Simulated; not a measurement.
# S4CrNb2, r2SCAN with spin-orbit coupling: a self-consistent calculation at fixed positions

Program: an electronic-structure code (development build), plane waves with its own PAW datasets. The cell is a known structure type with other elements put in, then strained and with its atoms displaced. It was generated, and needn't be a real material.

## Input

Lengths are in Å, energies in eV and positions fractional. Keys for the starting density, mixing and convergence are left out.

```yaml
crystal:
  lattice:
    - [0.012439, 3.299361, 0.024933]
    - [3.792463, -1.596122, 5.224579]
    - [2.928152, -0.02849, -5.252738]
  atoms:
    - { symbol: S, position: [0.65108, 0.265647, 0.962813] }
    - { symbol: S, position: [0.385221, 0.736892, 0.039534] }
    - { symbol: Cr, position: [0.03733, 0.025505, 0.017397], spin: 3, spin_axis: [0.4869, -0.00474, -0.87344] }
    - { symbol: S, position: [0.862036, 0.786227, 0.551488] }
    - { symbol: S, position: [0.087415, 0.186039, 0.462367] }
    - { symbol: Nb, position: [0.260118, 0.499917, 0.335571], spin: 1, spin_axis: [0.4869, -0.00474, -0.87344] }
    - { symbol: Nb, position: [0.767996, 0.485581, 0.700347], spin: 1, spin_axis: [0.4869, -0.00474, -0.87344] }
kpoints:
  mp_grid: { grid: [6, 3, 4], shift: [0.5, 0.5, 0.5] }
magnetization:
  noncollinear: true
  spin_orbit: true
scf:
  occupations: { method: gaussian, width: 0.0458 }
hamiltonian:
  pseudopotentials: { kind: paw_fr }
  xc: r2scan
basis:
  ecutwfc: 500
```

## Result

- Free energy: -16128.0319 eV per cell, -2304.0046 eV per atom (its zero depends on the PAW datasets)
- Energy extrapolated to zero smearing: -16128.0299 eV per cell
- Valence electrons: 64
- k-points at the start of the run: 72
- Spin: spinor wavefunctions
- Total spin moment of the cell: about (1.6, 0.0, -2.9) μB

Electrons near each atom are the smooth valence density's integral over a sphere (radii in Å: S 1.32, Cr 1.40, Nb 1.40). The spheres may overlap, only waves up to 11 Å⁻¹ are summed, and the values aren't ionic charges. The spin moments are the program's own, under a smooth weight round each atom that overlaps its neighbours', so an atom can show some of a neighbour's spin and they needn't add up to the total.

| Atom | Electrons | Spin moment (x, y, z), μB |
|---|---|---|
| S 1 | 5.57 | 0.01, 0.00, -0.03 |
| S 2 | 5.47 | 0.00, 0.00, -0.01 |
| Cr 3 | 13.34 | 1.42, -0.01, -2.54 |
| S 4 | 5.62 | 0.00, 0.00, 0.00 |
| S 5 | 5.58 | 0.01, 0.00, -0.01 |
| Nb 6 | 11.59 | 0.01, 0.00, -0.01 |
| Nb 7 | 11.57 | 0.02, 0.00, -0.03 |

Long-wave Fourier components of the smooth valence density, as its integral over the cell times exp(-iG·r), in electrons:

| h k l | d, Å | Re | Im |
|---|---|---|---|
| 0 1 0 | 5.867 | -7.07 | -2.66 |
| 0 0 1 | 5.454 | 3.48 | -0.03 |
| 0 1 -1 | 5.245 | 16.2 | 0.57 |
| 0 1 1 | 3.353 | 14.0 | -3.31 |
| 0 2 -1 | 3.208 | 4.75 | -1.84 |
| 1 0 0 | 3.188 | 10.3 | -1.17 |
| 1 -1 0 | 3.164 | 9.62 | 0.17 |
| 0 1 -2 | 3.003 | 14.1 | 2.79 |
| 0 2 0 | 2.934 | 12.8 | -2.39 |
| 1 0 -1 | 2.904 | 15.8 | -1.13 |
| 1 -1 1 | 2.879 | 15.1 | -4.47 |
| 0 0 2 | 2.727 | 8.55 | -0.51 |
| 0 2 -2 | 2.623 | -6.33 | -4.51 |
| 1 0 1 | 2.622 | -9.27 | -0.79 |

This state isn't known to be the ground state.
